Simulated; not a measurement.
# O7Cu2Cr2, r2SCAN: a self-consistent calculation at fixed positions

Program: an electronic-structure code (development build), plane waves with its own PAW datasets. The cell is a known structure type with other elements put in, at an estimated volume. It was generated, and needn't be a real material.

## Input

Lengths are in Å, energies in eV and positions fractional. Keys for the starting density, mixing and convergence are left out.

```yaml
crystal:
  lattice:
    - [3.258087, 4.216348, 0.0]
    - [3.258087, -4.216348, 0.0]
    - [0.977927, 0.0, -4.353571]
  atoms:
    - { symbol: O, position: [0.0, 0.0, 0.0] }
    - { symbol: O, position: [0.388, 0.078, 0.292] }
    - { symbol: O, position: [0.922, 0.612, 0.708] }
    - { symbol: O, position: [0.612, 0.922, 0.708] }
    - { symbol: O, position: [0.078, 0.388, 0.292] }
    - { symbol: Cu, position: [0.307, 0.693, 0.5] }
    - { symbol: Cu, position: [0.693, 0.307, 0.5] }
    - { symbol: Cr, position: [0.21, 0.21, 0.108] }
    - { symbol: Cr, position: [0.79, 0.79, 0.892] }
    - { symbol: O, position: [0.392, 0.392, 0.767] }
    - { symbol: O, position: [0.608, 0.608, 0.233] }
kpoints:
  mp_grid: { grid: [4, 4, 4], shift: [0.0, 0.0, 0.5] }
magnetization:
  spin_polarized: false
scf:
  occupations: { method: fermi_dirac }
  lower_state_search: "off"
hamiltonian:
  pseudopotentials: { kind: paw }
  xc: r2scan
basis:
  ecutwfc: 500
```

## Result

- Free energy: -24003.4235 eV per cell, -2182.1294 eV per atom (its zero depends on the PAW datasets)
- Energy extrapolated to zero smearing: -24003.3817 eV per cell
- Valence electrons: 108
- k-points at the start of the run: 20
- Spin: not polarised

Electrons near each atom are the smooth valence density's integral over a sphere (radii in Å: O 0.95, Cu 1.40, Cr 1.40). The spheres may overlap, only waves up to 11 Å⁻¹ are summed, and the values aren't ionic charges.

| Atom | Electrons |
|---|---|
| O 1 | 6.21 |
| O 2 | 5.87 |
| O 3 | 5.87 |
| O 4 | 5.87 |
| O 5 | 5.87 |
| Cu 6 | 18.70 |
| Cu 7 | 18.70 |
| Cr 8 | 17.80 |
| Cr 9 | 17.80 |
| O 10 | 5.74 |
| O 11 | 5.74 |

Long-wave Fourier components of the smooth valence density, as its integral over the cell times exp(-iG·r), in electrons:

| h k l | d, Å | Re | Im |
|---|---|---|---|
| 0 1 0 | 5.077 | -7.94 | 0.00 |
| 1 0 0 | 5.077 | -7.94 | 0.00 |
| 0 0 1 | 4.354 | -14.7 | 0.00 |
| 1 -1 0 | 4.216 | 5.24 | 0.00 |
| 0 1 1 | 3.634 | 1.78 | 0.00 |
| 1 0 1 | 3.634 | 1.78 | 0.00 |
| 1 1 0 | 3.179 | 1.48 | 0.00 |
| 0 1 -1 | 3.051 | 32.6 | 0.00 |
| 1 0 -1 | 3.051 | 32.6 | 0.00 |
| 1 -1 1 | 3.029 | 43.5 | 0.00 |
| 1 -1 -1 | 3.029 | 43.5 | 0.00 |
| 1 1 1 | 2.886 | -49.3 | 0.00 |
| 1 -2 0 | 2.571 | 24.0 | 0.00 |
| 2 -1 0 | 2.571 | 24.0 | 0.00 |

This state isn't known to be the ground state.
